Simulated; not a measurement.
# Pt11Sb11Mn11, a composed functional: a self-consistent calculation at fixed positions

Program: an electronic-structure code (development build), plane waves with its own PAW datasets. The cell is a slab in vacuum. It was generated, and needn't be a real material.

## Input

Lengths are in Å, energies in eV and positions fractional. Keys for the starting density, mixing and convergence are left out.

```yaml
crystal:
  lattice:
    - [4.370535, 0.0, 0.0]
    - [2.06929, -3.959448, 0.0]
    - [0.0, 0.0, 49.427327]
  atoms:
    - { symbol: Pt, position: [0.287204, 0.289925, 0.008639] }
    - { symbol: Pt, position: [0.58723, 0.633969, 0.07862] }
    - { symbol: Pt, position: [0.892492, 0.95926, 0.152168] }
    - { symbol: Pt, position: [0.203239, 0.300782, 0.226188] }
    - { symbol: Pt, position: [0.507433, 0.613499, 0.292589] }
    - { symbol: Pt, position: [0.811749, 0.975664, 0.366498] }
    - { symbol: Pt, position: [0.131983, 0.286658, 0.439479] }
    - { symbol: Pt, position: [0.424669, 0.643284, 0.51135] }
    - { symbol: Pt, position: [0.717111, 0.978043, 0.582934] }
    - { symbol: Pt, position: [0.994799, 0.324636, 0.653703] }
    - { symbol: Pt, position: [0.351507, 0.604235, 0.724106] }
    - { symbol: Sb, position: [0.268905, 0.27748, 0.060162] }
    - { symbol: Sb, position: [0.574983, 0.622544, 0.134067] }
    - { symbol: Sb, position: [0.888391, 0.919397, 0.208534] }
    - { symbol: Sb, position: [0.149608, 0.285983, 0.278544] }
    - { symbol: Sb, position: [0.460198, 0.621397, 0.348892] }
    - { symbol: Sb, position: [0.794112, 0.944707, 0.422396] }
    - { symbol: Sb, position: [0.094656, 0.305334, 0.491476] }
    - { symbol: Sb, position: [0.413438, 0.618315, 0.564503] }
    - { symbol: Sb, position: [0.713484, 0.954067, 0.635954] }
    - { symbol: Sb, position: [0.000991, 0.317764, 0.706711] }
    - { symbol: Sb, position: [0.311247, 0.620609, 0.778914] }
    - { symbol: Mn, position: [0.617669, 0.633663, 0.026015] }
    - { symbol: Mn, position: [0.928978, 0.918595, 0.099754] }
    - { symbol: Mn, position: [0.233203, 0.321861, 0.167521] }
    - { symbol: Mn, position: [0.538928, 0.613191, 0.242525] }
    - { symbol: Mn, position: [0.810288, 0.974747, 0.315051] }
    - { symbol: Mn, position: [0.136996, 0.306149, 0.385819] }
    - { symbol: Mn, position: [0.452219, 0.61102, 0.45603] }
    - { symbol: Mn, position: [0.770678, 0.958737, 0.52973] }
    - { symbol: Mn, position: [0.044443, 0.28233, 0.599539] }
    - { symbol: Mn, position: [0.37545, 0.620257, 0.671211] }
    - { symbol: Mn, position: [0.679702, 0.94416, 0.741785] }
kpoints:
  mp_grid: { grid: [5, 5, 1], shift: [0.0, 0.5, 0.0] }
magnetization:
  spin_polarized: false
scf:
  occupations: { method: fermi_dirac }
  lower_state_search: "off"
hamiltonian:
  pseudopotentials: { kind: paw }
  xc:
    exchange: { pbe: { weight: 1.0, kappa: 1.264, mu: 0.2449 } }
    correlation: pbesol
basis:
  ecutwfc: 420
```

## Result

- Free energy: -253314.4940 eV per cell, -7676.1968 eV per atom (its zero depends on the PAW datasets)
- Energy extrapolated to zero smearing: -253312.9161 eV per cell
- Valence electrons: 528
- k-points at the start of the run: 13
- Spin: not polarised

Electrons near each atom are the smooth valence density's integral over a sphere (radii in Å: Pt 1.40, Sb 1.40, Mn 1.40). The spheres may overlap, only waves up to 11 Å⁻¹ are summed, and the values aren't ionic charges.

| Atom | Electrons |
|---|---|
| Pt 1 | 16.82 |
| Pt 2 | 17.09 |
| Pt 3 | 17.12 |
| Pt 4 | 17.14 |
| Pt 5 | 17.16 |
| Pt 6 | 17.11 |
| Pt 7 | 17.19 |
| Pt 8 | 17.09 |
| Pt 9 | 17.17 |
| Pt 10 | 17.17 |
| Pt 11 | 17.15 |
| Sb 12 | 13.15 |
| Sb 13 | 13.15 |
| Sb 14 | 13.12 |
| Sb 15 | 13.23 |
| Sb 16 | 13.13 |
| Sb 17 | 13.14 |
| Sb 18 | 13.16 |
| Sb 19 | 13.17 |
| Sb 20 | 13.19 |
| Sb 21 | 13.21 |
| Sb 22 | 12.90 |
| Mn 23 | 14.12 |
| Mn 24 | 14.22 |
| Mn 25 | 14.18 |
| Mn 26 | 14.37 |
| Mn 27 | 14.23 |
| Mn 28 | 14.19 |
| Mn 29 | 14.25 |
| Mn 30 | 14.21 |
| Mn 31 | 14.26 |
| Mn 32 | 14.28 |
| Mn 33 | 14.09 |

Long-wave Fourier components of the smooth valence density, as its integral over the cell times exp(-iG·r), in electrons:

| h k l | d, Å | Re | Im |
|---|---|---|---|
| 0 0 1 | 49.427 | -101 | -83.3 |
| 0 0 2 | 24.714 | -17.7 | -100 |
| 0 0 3 | 16.476 | 34.3 | -52.4 |
| 0 0 4 | 12.357 | 23.5 | -8.21 |
| 0 0 5 | 9.886 | -7.77 | -6.57 |
| 0 0 6 | 8.238 | -12.1 | -19.0 |
| 0 0 7 | 7.061 | 13.3 | -22.0 |
| 0 0 8 | 6.178 | 17.2 | -10.1 |
| 0 0 9 | 5.492 | 6.25 | -9.59 |
| 0 0 10 | 4.943 | -11.7 | -9.15 |
| 0 0 11 | 4.493 | 8.07 | -2.91 |
| 0 0 12 | 4.119 | 19.7 | 7.96 |
| 0 1 0 | 3.959 | -30.4 | 8.40 |
| 0 1 1 | 3.947 | -16.3 | -3.47 |

This state isn't known to be the ground state.
